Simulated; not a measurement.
# ZrCo3B2, PBE: a self-consistent calculation at fixed positions

Program: an electronic-structure code (development build), plane waves with its own PAW datasets. The cell matches entry 1510632 of the Crystallography Open Database, at 1.009 times its volume per atom.

## Input

Lengths are in Å, energies in eV and positions fractional. Keys for the starting density, mixing and convergence are left out.

```yaml
crystal:
  lattice:
    - [2.439105, 4.224651, 0.0]
    - [-2.439105, 4.224651, 0.0]
    - [0.0, 0.0, 3.052517]
  atoms:
    - { symbol: Zr, position: [0.0, 0.0, 0.0] }
    - { symbol: Co, position: [0.5, 0.5, 0.5] }
    - { symbol: Co, position: [0.5, 0.0, 0.5] }
    - { symbol: Co, position: [0.0, 0.5, 0.5] }
    - { symbol: B, position: [0.3333, 0.3334, 0.0] }
    - { symbol: B, position: [0.6666, 0.6667, 0.0] }
kpoints:
  mp_grid: { grid: [4, 4, 6], shift: [0.0, 0.0, 0.5] }
magnetization:
  spin_polarized: false
scf:
  occupations: { method: fermi_dirac }
  lower_state_search: "off"
hamiltonian:
  pseudopotentials: { kind: paw }
  xc: pbe
basis:
  ecutwfc: 420
```

## Result

- Free energy: -19877.5871 eV per cell, -3312.9312 eV per atom (its zero depends on the PAW datasets)
- Energy extrapolated to zero smearing: -19877.5246 eV per cell
- Valence electrons: 69
- k-points at the start of the run: 21
- Spin: not polarised

Electrons near each atom are the smooth valence density's integral over a sphere (radii in Å: Zr 1.40, Co 1.39, B 1.15). The spheres may overlap, only waves up to 11 Å⁻¹ are summed, and the values aren't ionic charges.

| Atom | Electrons |
|---|---|
| Zr 1 | 9.94 |
| Co 2 | 17.53 |
| Co 3 | 17.53 |
| Co 4 | 17.53 |
| B 5 | 3.10 |
| B 6 | 3.10 |

Long-wave Fourier components of the smooth valence density, as its integral over the cell times exp(-iG·r), in electrons:

| h k l | d, Å | Re | Im |
|---|---|---|---|
| 0 1 0 | 4.225 | -8.37 | 0.00 |
| 1 0 0 | 4.225 | -8.37 | 0.00 |
| 1 1 0 | 4.225 | -8.37 | 0.00 |
| 0 0 1 | 3.053 | -29.4 | 0.00 |
| 0 1 1 | 2.474 | 14.8 | 0.00 |
| 0 1 -1 | 2.474 | 14.8 | 0.00 |
| 1 0 1 | 2.474 | 14.8 | 0.00 |
| 1 0 -1 | 2.474 | 14.8 | 0.00 |
| 1 1 1 | 2.474 | 14.8 | 0.00 |
| 1 1 -1 | 2.474 | 14.8 | 0.00 |
| 1 -1 0 | 2.439 | -4.94 | 0.00 |
| 1 2 0 | 2.439 | -4.94 | 0.00 |
| 2 1 0 | 2.439 | -4.94 | 0.00 |
| 0 2 0 | 2.112 | 32.8 | 0.00 |

This state isn't known to be the ground state.
